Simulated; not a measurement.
# SeP, r2SCAN: a self-consistent calculation at fixed positions

Program: an electronic-structure code (development build), plane waves with its own PAW datasets. The cell is a known structure type with other elements put in, then strained and with its atoms displaced. It was generated, and needn't be a real material.

## Input

Lengths are in Å, energies in eV and positions fractional. Keys for the starting density, mixing and convergence are left out.

```yaml
crystal:
  lattice:
    - [-0.010377, 2.730859, 2.733872]
    - [2.749393, -0.05666, 2.780154]
    - [2.69379, 2.721539, -0.001057]
  atoms:
    - { symbol: Se, position: [0.485915, 0.559944, 0.478105] }
    - { symbol: P, position: [0.008375, 0.981663, 0.978056] }
kpoints:
  mp_grid: { grid: [6, 6, 6], shift: [0.5, 0.5, 0.0] }
magnetization:
  spin_polarized: false
scf:
  occupations: { method: cold, width: 0.2978 }
  lower_state_search: "off"
hamiltonian:
  pseudopotentials: { kind: paw }
  xc: r2scan
basis:
  ecutwfc: 500
```

## Result

- Free energy: -6236.3911 eV per cell, -3118.1955 eV per atom (its zero depends on the PAW datasets)
- Energy extrapolated to zero smearing: -6236.3930 eV per cell
- Valence electrons: 21
- k-points at the start of the run: 108
- Spin: not polarised

Electrons near each atom are the smooth valence density's integral over a sphere (radii in Å: Se 1.40, P 1.39). The spheres may overlap, only waves up to 11 Å⁻¹ are summed, and the values aren't ionic charges.

| Atom | Electrons |
|---|---|
| Se 1 | 14.88 |
| P 2 | 4.16 |

Long-wave Fourier components of the smooth valence density, as the integral over the cell of the density times exp(-iG·r), in electrons:

| h k l | d, Å | Re | Im |
|---|---|---|---|
| 0 1 0 | 3.232 | -8.58 | 4.35 |
| 1 0 0 | 3.161 | -9.25 | -1.07 |
| 0 0 1 | 3.146 | -9.18 | -1.27 |
| 1 1 1 | 3.145 | -9.19 | 2.02 |
| 1 1 0 | 2.757 | 11.1 | -2.82 |
| 1 0 1 | 2.754 | 11.3 | 2.40 |
| 0 1 1 | 2.726 | 11.2 | -2.09 |
| 0 1 -1 | 1.965 | 6.86 | -3.76 |
| 1 -1 0 | 1.961 | 7.04 | 3.38 |
| 1 2 1 | 1.954 | 6.76 | -3.75 |
| 2 1 1 | 1.932 | 7.67 | -0.44 |
| 1 0 -1 | 1.923 | 7.67 | -0.40 |
| 1 1 2 | 1.915 | 7.60 | -0.04 |
| 1 -1 1 | 1.681 | -5.36 | -3.70 |

This state isn't known to be the ground state.
